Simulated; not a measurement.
# Ti2O4, r2SCAN +U: a self-consistent calculation at fixed positions

Program: an electronic-structure code (development build), plane waves with its own PAW datasets. The cell is strained, with displaced atoms. It was generated, and needn't be a real material.

## Input

Lengths are in Å, energies in eV and positions fractional. Keys for the starting density, mixing and convergence are left out.

```yaml
crystal:
  lattice:
    - [-1.86237665, 1.87783627, 4.71095472]
    - [1.88380961, -1.87557881, 4.71857652]
    - [1.85903438, 1.87223654, -4.71005743]
  atoms:
    - { symbol: Ti, position: [0.97906205, 0.99999316, 0.98195102], spin: 1.0 }
    - { symbol: Ti, position: [0.7467695, 0.25388698, 0.49500815], spin: 1.0 }
    - { symbol: O, position: [0.18300196, 0.16475053, 0.99291791] }
    - { symbol: O, position: [0.91175046, 0.40890741, 0.46866358] }
    - { symbol: O, position: [0.57356955, 0.05911614, 0.4913191] }
    - { symbol: O, position: [0.83277883, 0.81573139, 0.99740205] }
kpoints:
  mp_grid: { grid: [5, 5, 7], shift: [0.0, 0.0, 0.5] }
magnetization:
  spin_polarized: true
scf:
  occupations: { method: fermi_dirac }
hamiltonian:
  pseudopotentials: { kind: paw }
  xc: r2scan
  hubbard:
    projectors: all-electron-ortho-atomic
    sites: [{ species: Ti, l: d, u_eff: 4.55 }]
basis:
  ecutwfc: 500
```

## Result

- Free energy: -7279.5878 eV per cell, -1213.2646 eV per atom (its zero depends on the PAW datasets)
- Energy extrapolated to zero smearing: -7279.5878 eV per cell
- Valence electrons: 48
- k-points at the start of the run: 88
- Spin: collinear, with every site's spin moment under 0.01 μB

Electrons near each atom are the smooth valence density's integral over a sphere (radii in Å: Ti 1.40, O 0.95). The spheres may overlap, only waves up to 11 Å⁻¹ are summed, and the values aren't ionic charges.

| Atom | Electrons |
|---|---|
| Ti 1 | 13.30 |
| Ti 2 | 13.11 |
| O 3 | 5.99 |
| O 4 | 6.06 |
| O 5 | 5.98 |
| O 6 | 6.06 |

Long-wave Fourier components of the smooth valence density, as its integral over the cell times exp(-iG·r), in electrons:

| h k l | d, Å | Re | Im |
|---|---|---|---|
| 1 1 -1 | 4.715 | 0.20 | 0.74 |
| 1 0 0 | 3.485 | 11.9 | 13.5 |
| 0 1 0 | 3.484 | 12.7 | -12.1 |
| 0 1 -1 | 3.484 | 12.7 | 10.9 |
| 1 0 -1 | 3.473 | 11.8 | -12.2 |
| 1 -1 0 | 2.651 | -0.08 | 0.08 |
| 0 0 1 | 2.647 | 0.05 | -0.27 |
| 1 2 -1 | 2.412 | -0.52 | -1.96 |
| 2 1 -1 | 2.409 | -2.46 | 3.22 |
| 1 2 -2 | 2.408 | -2.34 | 1.04 |
| 2 1 -2 | 2.402 | -1.91 | -0.74 |
| 2 2 -2 | 2.357 | 7.31 | -0.19 |
| 0 2 -1 | 2.314 | 2.13 | -1.88 |
| 1 1 0 | 2.312 | 2.87 | 0.07 |

This state isn't known to be the ground state.
